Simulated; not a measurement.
# Ti2N2Br2F3KMn, r2SCAN: a self-consistent calculation at fixed positions

Program: an electronic-structure code (development build), plane waves with its own PAW datasets. The cell is a stack of two films. It was generated, and needn't be a real material.

## Input

Lengths are in Å, energies in eV and positions fractional. Keys for the starting density, mixing and convergence are left out.

```yaml
crystal:
  lattice:
    - [3.633441, 0.018196, -0.003024]
    - [0.034413, 6.822523, -0.038887]
    - [-0.005809, -0.039495, 7.0618]
  atoms:
    - { symbol: Ti, position: [0.965404, 0.639423, 0.428931], spin: 1.0 }
    - { symbol: Ti, position: [0.4728, 0.483872, 0.133347], spin: 1.0 }
    - { symbol: "N", position: [0.495463, 0.506247, 0.419949] }
    - { symbol: "N", position: [0.977592, 0.600588, 0.135629] }
    - { symbol: Br, position: [0.496597, 0.876272, 0.429337] }
    - { symbol: Br, position: [0.990989, 0.234135, 0.129008] }
    - { symbol: F, position: [0.897673, 0.691196, 0.707299] }
    - { symbol: F, position: [0.409832, 0.940881, 0.890687] }
    - { symbol: F, position: [0.401112, 0.448088, 0.897887] }
    - { symbol: K, position: [0.877939, 0.193808, 0.702618] }
    - { symbol: Mn, position: [0.386618, 0.693085, 0.710505], spin: 4.5 }
kpoints:
  mp_grid: { grid: [5, 3, 3], shift: [0.0, 0.5, 0.5] }
magnetization:
  spin_polarized: true
scf:
  occupations: { method: fermi_dirac }
hamiltonian:
  pseudopotentials: { kind: paw }
  xc: r2scan
basis:
  ecutwfc: 500
```

## Result

- Free energy: -19247.9056 eV per cell, -1749.8096 eV per atom (its zero depends on the PAW datasets)
- Energy extrapolated to zero smearing: -19247.8883 eV per cell
- Valence electrons: 93
- k-points at the start of the run: 23
- Spin: collinear
- Total spin moment of the cell: about 4.9 μB

Electrons near each atom are the smooth valence density's integral over a sphere (radii in Å: Ti 1.40, N 1.02, Br 1.40, F 0.96, K 1.40, Mn 1.40). The spheres may overlap, only waves up to 11 Å⁻¹ are summed, and the values aren't ionic charges. The spin moments are the program's own, from other spheres that don't overlap.

| Atom | Electrons | Spin moment, μB |
|---|---|---|
| Ti 1 | 11.69 | -0.04 |
| Ti 2 | 12.29 | 0.01 |
| N 3 | 4.93 | 0.07 |
| N 4 | 4.88 | 0.04 |
| Br 5 | 6.43 | 0.05 |
| Br 6 | 6.29 | 0.01 |
| F 7 | 6.93 | 0.10 |
| F 8 | 6.69 | 0.08 |
| F 9 | 6.88 | 0.03 |
| K 10 | 7.83 | 0.00 |
| Mn 11 | 15.12 | 3.59 |

Long-wave Fourier components of the smooth valence density, as its integral over the cell times exp(-iG·r), in electrons:

| h k l | d, Å | Re | Im |
|---|---|---|---|
| 0 0 1 | 7.061 | -1.43 | 10.1 |
| 0 1 0 | 6.822 | -25.4 | 20.3 |
| 0 1 -1 | 4.934 | 7.78 | -23.5 |
| 0 1 1 | 4.879 | -10.1 | -6.00 |
| 1 0 0 | 3.633 | -9.65 | -5.52 |
| 0 0 2 | 3.531 | -8.74 | -3.17 |
| 0 2 0 | 3.411 | -0.06 | -14.5 |
| 1 0 -1 | 3.233 | -12.6 | -1.63 |
| 1 0 1 | 3.229 | -4.31 | -12.4 |
| 1 1 0 | 3.220 | 9.35 | -1.68 |
| 1 -1 0 | 3.194 | -1.72 | 6.90 |
| 0 1 -2 | 3.150 | 4.31 | -10.9 |
| 0 1 2 | 3.121 | -2.89 | 2.59 |
| 0 2 -1 | 3.085 | 7.42 | 27.1 |

This state isn't known to be the ground state.
